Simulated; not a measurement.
# Si2Ba3Cl2O5, PBE: a self-consistent calculation at fixed positions

Program: an electronic-structure code (development build), plane waves with its own PAW datasets. The cell is a known structure type with other elements put in, at an estimated volume. It was generated, and needn't be a real material.

## Input

Lengths are in Å, energies in eV and positions fractional. Keys for the starting density, mixing and convergence are left out.

```yaml
crystal:
  lattice:
    - [0.0, 4.239706, 0.0]
    - [4.239706, 0.0, 0.0]
    - [2.119853, 2.119853, -12.362194]
  atoms:
    - { symbol: Si, position: [0.5828, 0.5828, 0.8344] }
    - { symbol: Si, position: [0.4172, 0.4172, 0.1656] }
    - { symbol: Ba, position: [0.0, 0.0, 0.0] }
    - { symbol: Ba, position: [0.1643, 0.1643, 0.6714] }
    - { symbol: Ba, position: [0.8357, 0.8357, 0.3286] }
    - { symbol: Cl, position: [0.7095, 0.7095, 0.581] }
    - { symbol: Cl, position: [0.2905, 0.2905, 0.419] }
    - { symbol: O, position: [0.5, 0.5, 0.0] }
    - { symbol: O, position: [0.5907, 0.0907, 0.8186] }
    - { symbol: O, position: [0.0907, 0.5907, 0.8186] }
    - { symbol: O, position: [0.4093, 0.9093, 0.1814] }
    - { symbol: O, position: [0.9093, 0.4093, 0.1814] }
kpoints:
  mp_grid: { grid: [4, 4, 2], shift: [0.5, 0.5, 0.0] }
magnetization:
  spin_polarized: false
scf:
  occupations: { method: methfessel_paxton, width: 0.0765 }
  lower_state_search: "off"
hamiltonian:
  pseudopotentials: { kind: paw }
  xc: pbe
basis:
  ecutwfc: 420
```

## Result

- Free energy: -24129.5506 eV per cell, -2010.7959 eV per atom (its zero depends on the PAW datasets)
- Energy extrapolated to zero smearing: -24129.5509 eV per cell
- Valence electrons: 82
- k-points at the start of the run: 12
- Spin: not polarised

Electrons near each atom are the smooth valence density's integral over a sphere (radii in Å: Si 1.40, Ba 1.40, Cl 1.28, O 0.95). The spheres may overlap, only waves up to 11 Å⁻¹ are summed, and the values aren't ionic charges.

| Atom | Electrons |
|---|---|
| Si 1 | 3.17 |
| Si 2 | 3.17 |
| Ba 3 | 7.32 |
| Ba 4 | 7.38 |
| Ba 5 | 7.38 |
| Cl 6 | 6.26 |
| Cl 7 | 6.26 |
| O 8 | 5.60 |
| O 9 | 5.57 |
| O 10 | 5.57 |
| O 11 | 5.57 |
| O 12 | 5.57 |

Long-wave Fourier components of the smooth valence density, as its integral over the cell times exp(-iG·r), in electrons:

| h k l | d, Å | Re | Im |
|---|---|---|---|
| 0 0 1 | 12.362 | 8.29 | 0.00 |
| 0 0 2 | 6.181 | -6.41 | 0.00 |
| 0 1 0 | 4.179 | 0.15 | 0.00 |
| 0 1 1 | 4.179 | 0.15 | 0.00 |
| 1 0 0 | 4.179 | 0.15 | 0.00 |
| 1 0 1 | 4.179 | 0.15 | 0.00 |
| 0 0 3 | 4.121 | -2.94 | 0.00 |
| 0 1 2 | 3.770 | -3.62 | 0.00 |
| 0 1 -1 | 3.770 | -3.62 | 0.00 |
| 1 0 2 | 3.770 | -3.62 | 0.00 |
| 1 0 -1 | 3.770 | -3.62 | 0.00 |
| 0 1 3 | 3.219 | -3.04 | 0.00 |
| 0 1 -2 | 3.219 | -3.04 | 0.00 |
| 1 0 3 | 3.219 | -3.04 | 0.00 |

This state isn't known to be the ground state.
